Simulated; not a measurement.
# Au7K4Ge2, a composed functional: a self-consistent calculation at fixed positions

Program: an electronic-structure code (development build), plane waves with its own PAW datasets. The cell is disordered. It was generated, and needn't be a real material.

## Input

Lengths are in Å, energies in eV and positions fractional. Keys for the starting density, mixing and convergence are left out.

```yaml
crystal:
  lattice:
    - [7.223149, 1.677226, -0.351499]
    - [-0.30738, 6.630077, -0.189539]
    - [-0.989479, 0.32392, 7.44182]
  atoms:
    - { symbol: Au, position: [0.745526, 0.552221, 0.799559] }
    - { symbol: K, position: [0.624246, 0.273192, 0.093528] }
    - { symbol: K, position: [0.170648, 0.522147, 0.338632] }
    - { symbol: Au, position: [0.818753, 0.120406, 0.761074] }
    - { symbol: Au, position: [0.530257, 0.702906, 0.467623] }
    - { symbol: Au, position: [0.090234, 0.211939, 0.029887] }
    - { symbol: Au, position: [0.829821, 0.381408, 0.474574] }
    - { symbol: Au, position: [0.012946, 0.014173, 0.321652] }
    - { symbol: Au, position: [0.879159, 0.782548, 0.554624] }
    - { symbol: Ge, position: [0.486023, 0.865094, 0.037194] }
    - { symbol: Ge, position: [0.372028, 0.067331, 0.299833] }
    - { symbol: K, position: [0.273269, 0.106453, 0.682053] }
    - { symbol: K, position: [0.205754, 0.605981, 0.871053] }
kpoints:
  mp_grid: { grid: [3, 3, 3], shift: [0.5, 0.5, 0.5] }
magnetization:
  spin_polarized: false
scf:
  occupations: { method: gaussian, width: 0.0551 }
  lower_state_search: "off"
hamiltonian:
  pseudopotentials: { kind: paw }
  xc: { exchange: r2scan, correlation: pbesol }
basis:
  ecutwfc: 500
```

## Result

- Free energy: -107040.0989 eV per cell, -8233.8538 eV per atom (its zero depends on the PAW datasets)
- Energy extrapolated to zero smearing: -107040.0901 eV per cell
- Valence electrons: 197
- k-points at the start of the run: 14
- Spin: not polarised

Electrons near each atom are the smooth valence density's integral over a sphere (radii in Å: Au 1.40, K 1.40, Ge 1.40). The spheres may overlap, only waves up to 11 Å⁻¹ are summed, and the values aren't ionic charges.

| Atom | Electrons |
|---|---|
| Au 1 | 17.74 |
| K 2 | 7.91 |
| K 3 | 7.90 |
| Au 4 | 17.79 |
| Au 5 | 17.83 |
| Au 6 | 17.85 |
| Au 7 | 17.83 |
| Au 8 | 17.83 |
| Au 9 | 17.87 |
| Ge 10 | 12.67 |
| Ge 11 | 12.85 |
| K 12 | 7.89 |
| K 13 | 7.87 |

Long-wave Fourier components of the smooth valence density, as the integral over the cell of the density times exp(-iG·r), in electrons:

| h k l | d, Å | Re | Im |
|---|---|---|---|
| 0 0 1 | 7.401 | -21.5 | 1.00 |
| 1 0 0 | 7.191 | 20.0 | 25.9 |
| 0 1 0 | 6.520 | 14.7 | -5.01 |
| 1 0 -1 | 5.668 | 24.0 | -29.0 |
| 1 1 0 | 5.357 | 0.18 | -47.5 |
| 0 1 1 | 5.025 | 0.26 | -42.4 |
| 0 1 -1 | 4.770 | 13.8 | -5.00 |
| 1 0 1 | 4.764 | -42.0 | -14.9 |
| 1 1 -1 | 4.526 | 2.10 | -3.58 |
| 1 -1 0 | 4.433 | 9.35 | 5.84 |
| 1 1 1 | 4.174 | -9.01 | 0.42 |
| 1 -1 -1 | 4.066 | -13.0 | 15.3 |
| 0 0 2 | 3.700 | 12.2 | 19.7 |
| 2 0 0 | 3.595 | -0.50 | 15.4 |

This state isn't known to be the ground state.
